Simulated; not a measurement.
# Ti2Hf2Sm2, r2SCAN: a self-consistent calculation at fixed positions

Program: an electronic-structure code (development build), plane waves with its own PAW datasets. The cell is a known structure type with other elements put in, at an estimated volume. It was generated, and needn't be a real material.

## Input

Lengths are in Å, energies in eV and positions fractional. Keys for the starting density, mixing and convergence are left out.

```yaml
crystal:
  lattice:
    - [4.136828, 0.0, 0.0]
    - [0.0, 4.136828, 0.0]
    - [0.0, 0.0, 7.785954]
  atoms:
    - { symbol: Ti, position: [0.75, 0.25, 0.0] }
    - { symbol: Ti, position: [0.25, 0.75, 0.0] }
    - { symbol: Hf, position: [0.25, 0.25, 0.2324] }
    - { symbol: Hf, position: [0.75, 0.75, 0.7676] }
    - { symbol: Sm, position: [0.25, 0.25, 0.6519] }
    - { symbol: Sm, position: [0.75, 0.75, 0.3481] }
kpoints:
  mp_grid: { grid: [4, 4, 3], shift: [0.0, 0.0, 0.0] }
magnetization:
  spin_polarized: false
scf:
  occupations: { method: cold, width: 0.2873 }
hamiltonian:
  pseudopotentials: { kind: paw }
  xc: r2scan
basis:
  ecutwfc: 500
```

## Result

- Free energy: -52977.9350 eV per cell, -8829.6558 eV per atom (its zero depends on the PAW datasets)
- Energy extrapolated to zero smearing: -52978.0059 eV per cell
- Valence electrons: 108
- k-points at the start of the run: 26 (the crystal's symmetry wasn't imposed)
- Spin: not polarised

Electrons near each atom are the smooth valence density's integral over a sphere (radii in Å: Ti 1.40, Hf 1.40, Sm 1.40). The spheres may overlap, only waves up to 11 Å⁻¹ are summed, and the values aren't ionic charges.

| Atom | Electrons |
|---|---|
| Ti 1 | 11.05 |
| Ti 2 | 11.05 |
| Hf 3 | 24.30 |
| Hf 4 | 24.30 |
| Sm 5 | 13.84 |
| Sm 6 | 13.84 |

Long-wave Fourier components of the smooth valence density, as its integral over the cell times exp(-iG·r), in electrons:

| h k l | d, Å | Re | Im |
|---|---|---|---|
| 0 0 1 | 7.786 | 10.9 | 0.00 |
| 0 0 2 | 3.893 | -29.0 | 0.00 |
| 0 1 1 | 3.653 | -22.0 | 0.00 |
| 0 1 -1 | 3.653 | 22.0 | 0.00 |
| 1 0 1 | 3.653 | -22.0 | 0.00 |
| 1 0 -1 | 3.653 | 22.0 | 0.00 |
| 1 1 0 | 2.925 | -36.7 | 0.00 |
| 1 -1 0 | 2.925 | 36.7 | 0.00 |
| 0 1 2 | 2.835 | -22.8 | 0.00 |
| 0 1 -2 | 2.835 | 22.8 | 0.00 |
| 1 0 2 | 2.835 | -22.8 | 0.00 |
| 1 0 -2 | 2.835 | 22.8 | 0.00 |
| 1 1 1 | 2.738 | 18.8 | 0.00 |
| 1 1 -1 | 2.738 | 18.8 | 0.00 |

This state isn't known to be the ground state.
